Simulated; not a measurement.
# Si2In4S8, a composed functional: a self-consistent calculation at fixed positions

Program: an electronic-structure code (development build), plane waves with its own PAW datasets. The cell is a known structure type with other elements put in, at an estimated volume, with no exact symmetry. It was generated, and needn't be a real material.

## Input

Lengths are in Å, energies in eV and positions fractional. Keys for the starting density, mixing and convergence are left out.

```yaml
crystal:
  lattice:
    - [0.01613091, 5.35821404, 5.20349311]
    - [5.33445997, 0.02895219, 5.19067182]
    - [5.36066216, 5.37159596, 0.00275]
  atoms:
    - { symbol: Si, position: [0.994609, 0.995637, 0.999834] }
    - { symbol: Si, position: [0.245398, 0.242551, 0.265949] }
    - { symbol: In, position: [0.621609, 0.61995, 0.634491] }
    - { symbol: In, position: [0.116805, 0.636252, 0.618531] }
    - { symbol: In, position: [0.627436, 0.632811, 0.12499] }
    - { symbol: In, position: [0.625534, 0.124728, 0.618726] }
    - { symbol: S, position: [0.396597, 0.392625, 0.37967] }
    - { symbol: S, position: [0.411827, 0.877261, 0.846998] }
    - { symbol: S, position: [0.369052, 0.396274, 0.835277] }
    - { symbol: S, position: [0.868623, 0.412503, 0.871069] }
    - { symbol: S, position: [0.844912, 0.389926, 0.382486] }
    - { symbol: S, position: [0.848961, 0.871439, 0.859926] }
    - { symbol: S, position: [0.390538, 0.828075, 0.390098] }
    - { symbol: S, position: [0.851937, 0.865177, 0.417615] }
kpoints:
  mp_grid: { grid: [3, 3, 3], shift: [0.5, 0.5, 0.0] }
magnetization:
  spin_polarized: false
scf:
  occupations: { method: fermi_dirac }
  lower_state_search: "off"
hamiltonian:
  pseudopotentials: { kind: paw }
  xc: { exchange: rpbe, correlation: lyp }
basis:
  ecutwfc: 420
```

## Result

- Free energy: -30944.2781 eV per cell, -2210.3056 eV per atom (its zero depends on the PAW datasets)
- Energy extrapolated to zero smearing: -30944.2442 eV per cell
- Valence electrons: 108
- k-points at the start of the run: 14
- Spin: not polarised

Electrons near each atom are the smooth valence density's integral over a sphere (radii in Å: Si 1.40, In 1.40, S 1.32). The spheres may overlap, only waves up to 11 Å⁻¹ are summed, and the values aren't ionic charges.

| Atom | Electrons |
|---|---|
| Si 1 | 2.90 |
| Si 2 | 2.92 |
| In 3 | 11.59 |
| In 4 | 11.66 |
| In 5 | 11.67 |
| In 6 | 11.69 |
| S 7 | 5.50 |
| S 8 | 5.50 |
| S 9 | 5.45 |
| S 10 | 5.48 |
| S 11 | 5.49 |
| S 12 | 5.54 |
| S 13 | 5.53 |
| S 14 | 5.52 |

Long-wave Fourier components of the smooth valence density, as its integral over the cell times exp(-iG·r), in electrons:

| h k l | d, Å | Re | Im |
|---|---|---|---|
| 1 1 1 | 6.131 | -16.7 | -16.7 |
| 0 0 1 | 6.126 | -16.7 | 16.0 |
| 1 0 0 | 6.107 | -15.7 | 16.6 |
| 0 1 0 | 6.087 | -15.2 | 16.8 |
| 1 0 1 | 5.350 | 0.50 | 0.18 |
| 0 1 1 | 5.339 | -0.99 | 0.33 |
| 1 1 0 | 5.196 | -0.81 | 0.03 |
| 1 1 2 | 3.794 | 4.17 | 1.70 |
| 1 -1 0 | 3.764 | 3.89 | 0.64 |
| 2 1 1 | 3.733 | 4.07 | -0.37 |
| 1 0 -1 | 3.727 | 3.97 | 0.43 |
| 0 1 -1 | 3.722 | 3.93 | -0.79 |
| 1 2 1 | 3.720 | 4.19 | -1.90 |
| 2 1 2 | 3.226 | 11.9 | -13.0 |

This state isn't known to be the ground state.
